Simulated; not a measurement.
# F3Pt3Tl3, PBE: a self-consistent calculation at fixed positions

Program: an electronic-structure code (development build), plane waves with its own PAW datasets. The cell is a known structure type with other elements put in, then strained and with its atoms displaced. It was generated, and needn't be a real material.

## Input

Lengths are in Å, energies in eV and positions fractional. Keys for the starting density, mixing and convergence are left out.

```yaml
crystal:
  lattice:
    - [6.890453, -0.009846, 0.018267]
    - [-3.453754, 5.923201, 0.006377]
    - [0.009343, 0.009161, 3.500643]
  atoms:
    - { symbol: F, position: [0.586018, 0.99873, 0.490213] }
    - { symbol: F, position: [0.42219, 0.418842, 0.504539] }
    - { symbol: F, position: [0.008258, 0.585389, 0.501059] }
    - { symbol: Pt, position: [0.997822, 0.990096, 0.481819] }
    - { symbol: Tl, position: [0.24094, 0.00259, 0.010791] }
    - { symbol: Tl, position: [0.759385, 0.753409, 0.99266] }
    - { symbol: Tl, position: [0.996622, 0.241378, 0.996035] }
    - { symbol: Pt, position: [0.331173, 0.662268, 0.99576] }
    - { symbol: Pt, position: [0.662419, 0.329295, 0.003572] }
kpoints:
  mp_grid: { grid: [3, 3, 5], shift: [0.0, 0.5, 0.5] }
magnetization:
  spin_polarized: false
scf:
  occupations: { method: fermi_dirac }
  lower_state_search: "off"
hamiltonian:
  pseudopotentials: { kind: paw }
  xc: pbe
basis:
  ecutwfc: 420
```

## Result

- Free energy: -74314.8007 eV per cell, -8257.2001 eV per atom (its zero depends on the PAW datasets)
- Energy extrapolated to zero smearing: -74314.7356 eV per cell
- Valence electrons: 114
- k-points at the start of the run: 23
- Spin: not polarised

Electrons near each atom are the smooth valence density's integral over a sphere (radii in Å: F 0.96, Pt 1.40, Tl 1.40). The spheres may overlap, only waves up to 11 Å⁻¹ are summed, and the values aren't ionic charges.

| Atom | Electrons |
|---|---|
| F 1 | 6.59 |
| F 2 | 6.59 |
| F 3 | 6.59 |
| Pt 4 | 17.94 |
| Tl 5 | 11.80 |
| Tl 6 | 11.79 |
| Tl 7 | 11.70 |
| Pt 8 | 16.76 |
| Pt 9 | 16.79 |

Long-wave Fourier components of the smooth valence density, as its integral over the cell times exp(-iG·r), in electrons:

| h k l | d, Å | Re | Im |
|---|---|---|---|
| 1 -1 0 | 5.962 | 7.19 | -0.82 |
| 1 0 0 | 5.947 | 6.91 | 0.08 |
| 0 1 0 | 5.918 | 6.64 | 0.60 |
| 0 0 1 | 3.501 | 18.6 | -1.50 |
| 2 -1 0 | 3.445 | 21.8 | 4.32 |
| 1 -2 0 | 3.428 | 22.2 | -6.10 |
| 1 1 0 | 3.420 | 22.8 | -1.85 |
| 1 0 1 | 3.026 | -10.3 | -1.12 |
| 1 -1 1 | 3.021 | -10.9 | -0.40 |
| 0 1 1 | 3.020 | -10.9 | -3.50 |
| 1 -1 -1 | 3.016 | -9.01 | 0.78 |
| 1 0 -1 | 3.007 | -10.1 | 0.75 |
| 0 1 -1 | 3.006 | -9.86 | 1.00 |
| 2 -2 0 | 2.981 | 3.99 | -2.54 |

This state isn't known to be the ground state.
